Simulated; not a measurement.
# Ag2O4Fe2, r2SCAN +U: a self-consistent calculation at fixed positions

Program: an electronic-structure code (development build), plane waves with its own PAW datasets. The cell matches entry 4331398 of the Crystallography Open Database, at 0.980 times its volume per atom.

## Input

Lengths are in Å, energies in eV and positions fractional. Keys for the starting density, mixing and convergence are left out.

```yaml
crystal:
  lattice:
    - [0.0, 1.74280199, 12.30986631]
    - [-1.50931527, -0.87141093, 12.30986631]
    - [1.50931527, -0.87141093, 12.30986631]
  atoms:
    - { symbol: Ag, position: [0.0, 0.0, 0.0], spin: 0.0 }
    - { symbol: Ag, position: [0.5, 0.5, 0.5], spin: 0.0 }
    - { symbol: O, position: [0.0556, 0.0556, 0.0556], spin: 0.0 }
    - { symbol: O, position: [0.5556, 0.5556, 0.5556], spin: 0.0 }
    - { symbol: O, position: [0.4444, 0.4444, 0.4444], spin: 0.0 }
    - { symbol: O, position: [0.9444, 0.9444, 0.9444], spin: 0.0 }
    - { symbol: Fe, position: [0.25, 0.25, 0.25], spin: 4.0 }
    - { symbol: Fe, position: [0.75, 0.75, 0.75], spin: -4.0 }
kpoints:
  mp_grid: { grid: [7, 7, 7], shift: [0.0, 0.0, 0.0] }
magnetization:
  spin_polarized: true
scf:
  occupations: { method: fermi_dirac }
hamiltonian:
  pseudopotentials: { kind: paw }
  xc: r2scan
  hubbard:
    projectors: all-electron-ortho-atomic
    sites: [{ species: Fe, l: d, u_eff: 5.64 }]
basis:
  ecutwfc: 500
```

## Result

- Free energy: -26448.8602 eV per cell, -3306.1075 eV per atom (its zero depends on the PAW datasets)
- Energy extrapolated to zero smearing: -26448.8602 eV per cell
- Valence electrons: 94
- k-points at the start of the run: 44
- Spin: collinear
- Total spin moment of the cell: about 0.0 μB

Electrons near each atom are the smooth valence density's integral over a sphere (radii in Å: Ag 1.40, O 0.95, Fe 1.40). The spheres may overlap, only waves up to 11 Å⁻¹ are summed, and the values aren't ionic charges. The spin moments are the program's own, from other spheres that don't overlap.

| Atom | Electrons | Spin moment, μB |
|---|---|---|
| Ag 1 | 18.19 | 0.00 |
| Ag 2 | 18.19 | 0.00 |
| O 3 | 5.79 | -0.25 |
| O 4 | 5.79 | 0.25 |
| O 5 | 5.79 | -0.25 |
| O 6 | 5.79 | 0.25 |
| Fe 7 | 15.73 | 4.09 |
| Fe 8 | 15.73 | -4.09 |

Long-wave Fourier components of the smooth valence density, as its integral over the cell times exp(-iG·r), in electrons:

| h k l | d, Å | Re | Im |
|---|---|---|---|
| 2 2 2 | 6.155 | -5.93 | 0.00 |
| 4 4 4 | 3.078 | 39.3 | 0.00 |
| 0 1 1 | 2.588 | 14.4 | 0.00 |
| 1 0 1 | 2.588 | 14.4 | 0.00 |
| 1 1 0 | 2.588 | 14.4 | 0.00 |
| 2 1 1 | 2.515 | 44.4 | 0.00 |
| 1 1 2 | 2.515 | 44.4 | 0.00 |
| 1 2 1 | 2.515 | 44.4 | 0.00 |
| 2 3 3 | 2.275 | 24.8 | 0.00 |
| 3 3 2 | 2.275 | 24.8 | 0.00 |
| 3 2 3 | 2.275 | 24.8 | 0.00 |
| 4 3 3 | 2.134 | -11.8 | 0.00 |
| 3 3 4 | 2.134 | -11.8 | 0.00 |
| 3 4 3 | 2.134 | -11.8 | 0.00 |

This state isn't known to be the ground state.
